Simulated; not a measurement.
# SiF8, a composed functional: a self-consistent calculation at fixed positions

Program: an electronic-structure code (development build), plane waves with its own PAW datasets. The cell is a crystal's, with a point defect. It was generated, and needn't be a real material.

## Input

Lengths are in Å, energies in eV and positions fractional. Keys for the starting density, mixing and convergence are left out.

```yaml
crystal:
  lattice:
    - [0.019182, 5.514871, 5.344831]
    - [2.803755, -2.78407, 2.708641]
    - [2.660985, 2.722275, -2.627664]
  atoms:
    - { symbol: Si, position: [0.997571, 0.983038, 0.004384] }
    - { symbol: F, position: [0.181471, 0.162854, 0.167432] }
    - { symbol: F, position: [0.671663, 0.66953, 0.677105] }
    - { symbol: F, position: [0.327897, 0.659563, 0.656085] }
    - { symbol: F, position: [0.823999, 0.175028, 0.186998] }
    - { symbol: F, position: [0.993822, 0.009729, 0.656637] }
    - { symbol: F, position: [0.504304, 0.518671, 0.148933] }
    - { symbol: F, position: [0.991527, 0.649805, 0.995319] }
    - { symbol: F, position: [0.51163, 0.154266, 0.489645] }
kpoints:
  mp_grid: { grid: [3, 4, 4], shift: [0.0, 0.5, 0.5] }
magnetization:
  spin_polarized: false
scf:
  occupations: { method: fermi_dirac, width: 0.0141 }
  lower_state_search: "off"
hamiltonian:
  pseudopotentials: { kind: paw }
  xc: { exchange: { rpw86: 0.4, b88: 0.6 }, correlation: pbesol }
basis:
  ecutwfc: 420
```

## Result

- Free energy: -7140.0963 eV per cell, -793.3440 eV per atom (its zero depends on the PAW datasets)
- Energy extrapolated to zero smearing: -7140.0804 eV per cell
- Valence electrons: 60
- k-points at the start of the run: 24
- Spin: not polarised

Electrons near each atom are the smooth valence density's integral over a sphere (radii in Å: Si 1.40, F 0.96). The spheres may overlap, only waves up to 11 Å⁻¹ are summed, and the values aren't ionic charges.

| Atom | Electrons |
|---|---|
| Si 1 | 6.69 |
| F 2 | 6.69 |
| F 3 | 6.27 |
| F 4 | 6.27 |
| F 5 | 6.70 |
| F 6 | 6.74 |
| F 7 | 6.23 |
| F 8 | 6.77 |
| F 9 | 6.23 |

Long-wave Fourier components of the smooth valence density, as its integral over the cell times exp(-iG·r), in electrons:

| h k l | d, Å | Re | Im |
|---|---|---|---|
| 1 0 0 | 7.676 | 2.56 | 1.23 |
| 0 1 0 | 4.527 | 1.60 | 0.11 |
| 0 0 1 | 4.371 | 1.44 | -0.58 |
| 1 -1 0 | 3.923 | 11.8 | 0.58 |
| 1 1 0 | 3.876 | 11.8 | -0.52 |
| 2 0 0 | 3.838 | 11.0 | 0.24 |
| 1 0 1 | 3.836 | 11.3 | 0.63 |
| 0 1 -1 | 3.830 | 11.1 | 1.87 |
| 1 0 -1 | 3.762 | 11.5 | -0.94 |
| 1 -1 1 | 3.471 | 1.71 | -0.48 |
| 1 1 -1 | 3.385 | -0.14 | -0.93 |
| 2 -1 0 | 2.948 | 0.97 | -1.81 |
| 2 0 1 | 2.917 | 1.12 | 1.24 |
| 2 1 0 | 2.908 | -0.09 | 0.92 |

This state isn't known to be the ground state.
